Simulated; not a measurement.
# Cu2FeSnS4, r2SCAN: a self-consistent calculation at fixed positions

Program: an electronic-structure code (development build), plane waves with its own PAW datasets. The cell is strained, with displaced atoms. It was generated, and needn't be a real material.

## Input

Lengths are in Å, energies in eV and positions fractional. Keys for the starting density, mixing and convergence are left out.

```yaml
crystal:
  lattice:
    - [0.015999, 5.403645, -0.006734]
    - [5.404571, 0.015999, -0.009778]
    - [2.719907, 2.716449, -5.343035]
  atoms:
    - { symbol: Cu, position: [0.760216, 0.25003, 0.503389] }
    - { symbol: Cu, position: [0.265562, 0.738624, 0.49815] }
    - { symbol: Fe, position: [0.00926, 0.017842, 0.008183] }
    - { symbol: Sn, position: [0.508327, 0.490747, 0.007508] }
    - { symbol: S, position: [0.641356, 0.622909, 0.260505] }
    - { symbol: S, position: [0.379107, 0.882448, 0.739831] }
    - { symbol: S, position: [0.112382, 0.131673, 0.257443] }
    - { symbol: S, position: [0.88003, 0.372842, 0.742946] }
kpoints:
  mp_grid: { grid: [4, 4, 4], shift: [0.0, 0.0, 0.0] }
magnetization:
  spin_polarized: true
scf:
  occupations: { method: fermi_dirac }
hamiltonian:
  pseudopotentials: { kind: paw }
  xc: r2scan
basis:
  ecutwfc: 500
```

## Result

- Free energy: -27413.7959 eV per cell, -3426.7245 eV per atom (its zero depends on the PAW datasets)
- Energy extrapolated to zero smearing: -27413.7885 eV per cell
- Valence electrons: 92
- k-points at the start of the run: 36
- Spin: collinear
- Total spin moment of the cell: about 4.0 μB

Electrons near each atom are the smooth valence density's integral over a sphere (radii in Å: Cu 1.40, Fe 1.40, Sn 1.40, S 1.32). The spheres may overlap, only waves up to 11 Å⁻¹ are summed, and the values aren't ionic charges. The spin moments are the program's own, from other spheres that don't overlap.

| Atom | Electrons | Spin moment, μB |
|---|---|---|
| Cu 1 | 18.88 | 0.08 |
| Cu 2 | 18.68 | 0.07 |
| Fe 3 | 15.49 | 3.19 |
| Sn 4 | 12.49 | 0.00 |
| S 5 | 5.53 | 0.05 |
| S 6 | 5.47 | 0.06 |
| S 7 | 5.60 | 0.05 |
| S 8 | 5.57 | 0.05 |

Long-wave Fourier components of the smooth valence density, as the integral over the cell of the density times exp(-iG·r), in electrons:

| h k l | d, Å | Re | Im |
|---|---|---|---|
| 0 0 1 | 5.335 | -10.2 | -1.07 |
| 0 1 1 | 4.828 | 4.48 | -2.04 |
| 1 0 1 | 4.825 | 3.53 | -1.02 |
| 1 0 0 | 4.816 | 2.89 | 0.34 |
| 0 1 0 | 4.814 | 1.61 | -2.54 |
| 1 1 1 | 3.833 | -9.89 | -0.93 |
| 1 -1 0 | 3.810 | -9.54 | 3.46 |
| 1 1 2 | 3.119 | 49.5 | 5.73 |
| 1 1 0 | 3.106 | 48.9 | -14.4 |
| 1 -1 -1 | 3.102 | 49.1 | 8.52 |
| 1 -1 1 | 3.099 | 49.0 | -16.0 |
| 0 1 2 | 2.976 | 1.00 | -2.11 |
| 1 0 2 | 2.974 | 3.10 | -0.96 |
| 1 0 -1 | 2.967 | 4.00 | 0.21 |

This state isn't known to be the ground state.
